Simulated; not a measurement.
# Ni8Te8Sb4, PBE: a self-consistent calculation at fixed positions

Program: an electronic-structure code (development build), plane waves with its own PAW datasets. The cell is a crystal's, with a point defect. It was generated, and needn't be a real material.

## Input

Lengths are in Å, energies in eV and positions fractional. Keys for the starting density, mixing and convergence are left out.

```yaml
crystal:
  lattice:
    - [5.910551, 3.300389, -0.045479]
    - [-2.068277, 3.470291, -0.002558]
    - [1.835043, 3.323782, 16.041943]
  atoms:
    - { symbol: Ni, position: [0.413366, 0.38959, 0.171368], spin: 2.0 }
    - { symbol: Ni, position: [0.926617, 0.906118, 0.158374], spin: -2.0 }
    - { symbol: Ni, position: [0.172072, 0.188201, 0.667394], spin: 2.0 }
    - { symbol: Ni, position: [0.656473, 0.703423, 0.6627], spin: -2.0 }
    - { symbol: Ni, position: [0.366605, 0.325854, 0.336278], spin: 2.0 }
    - { symbol: Te, position: [0.867578, 0.850816, 0.336791] }
    - { symbol: Ni, position: [0.085276, 0.109831, 0.830458], spin: -2.0 }
    - { symbol: Ni, position: [0.570541, 0.587014, 0.840955], spin: 2.0 }
    - { symbol: Sb, position: [0.056223, 0.361932, 0.248614] }
    - { symbol: Sb, position: [0.521854, 0.905756, 0.247058] }
    - { symbol: Sb, position: [0.443973, 0.140827, 0.756256] }
    - { symbol: Sb, position: [0.978243, 0.596405, 0.739639] }
    - { symbol: Te, position: [0.386215, 0.678726, 0.59165] }
    - { symbol: Ni, position: [0.843842, 0.221179, 0.578642], spin: -2.0 }
    - { symbol: Te, position: [0.263673, 0.932093, 0.081618] }
    - { symbol: Te, position: [0.814878, 0.44703, 0.081985] }
    - { symbol: Te, position: [0.201905, 0.5435, 0.907805] }
    - { symbol: Te, position: [0.69547, 0.011362, 0.910003] }
    - { symbol: Te, position: [0.116702, 0.857162, 0.421682] }
    - { symbol: Te, position: [0.633051, 0.292515, 0.408441] }
kpoints:
  mp_grid: { grid: [3, 5, 2], shift: [0.0, 0.0, 0.0] }
magnetization:
  spin_polarized: true
scf:
  occupations: { method: gaussian, width: 0.0275 }
hamiltonian:
  pseudopotentials: { kind: paw }
  xc: pbe
basis:
  ecutwfc: 420
```

## Result

- Free energy: -128490.3855 eV per cell, -6424.5193 eV per atom (its zero depends on the PAW datasets)
- Energy extrapolated to zero smearing: -128490.3836 eV per cell
- Valence electrons: 332
- k-points at the start of the run: 16
- Spin: collinear

Electrons near each atom are the smooth valence density's integral over a sphere (radii in Å: Ni 1.38, Te 1.40, Sb 1.40). The spheres may overlap, only waves up to 11 Å⁻¹ are summed, and the values aren't ionic charges. The spin moments are the program's own, from other spheres that don't overlap.

| Atom | Electrons | Spin moment, μB |
|---|---|---|
| Ni 1 | 17.72 | 0.01 |
| Ni 2 | 17.84 | 0.00 |
| Ni 3 | 17.78 | -0.02 |
| Ni 4 | 17.61 | -0.12 |
| Ni 5 | 17.87 | 0.01 |
| Te 6 | 14.63 | 0.00 |
| Ni 7 | 17.83 | 0.01 |
| Ni 8 | 17.78 | -0.02 |
| Sb 9 | 13.36 | 0.00 |
| Sb 10 | 13.20 | 0.00 |
| Sb 11 | 13.15 | 0.01 |
| Sb 12 | 13.11 | 0.00 |
| Te 13 | 14.14 | -0.01 |
| Ni 14 | 16.98 | -0.70 |
| Te 15 | 14.05 | 0.00 |
| Te 16 | 14.04 | 0.00 |
| Te 17 | 14.11 | 0.00 |
| Te 18 | 14.10 | -0.01 |
| Te 19 | 14.30 | 0.00 |
| Te 20 | 14.29 | 0.00 |

Long-wave Fourier components of the smooth valence density, as its integral over the cell times exp(-iG·r), in electrons:

| h k l | d, Å | Re | Im |
|---|---|---|---|
| 0 0 1 | 16.065 | -1.14 | 4.60 |
| 0 0 2 | 8.032 | -62.0 | -3.98 |
| 1 0 0 | 6.639 | 0.20 | -6.60 |
| 1 0 1 | 6.604 | 1.61 | -7.19 |
| 1 0 -1 | 5.755 | 4.96 | -3.99 |
| 1 0 2 | 5.686 | 10.1 | 5.32 |
| 0 0 3 | 5.355 | -4.61 | 2.80 |
| 1 0 -2 | 4.691 | 1.91 | 21.4 |
| 1 0 3 | 4.629 | -10.1 | -13.7 |
| 0 0 4 | 4.016 | -73.4 | -0.25 |
| 0 1 0 | 4.008 | 2.67 | -14.8 |
| 0 1 1 | 4.006 | -6.17 | 2.78 |
| 1 0 -3 | 3.822 | 1.77 | 12.0 |
| 0 1 -1 | 3.780 | 3.22 | 15.1 |

This state isn't known to be the ground state.
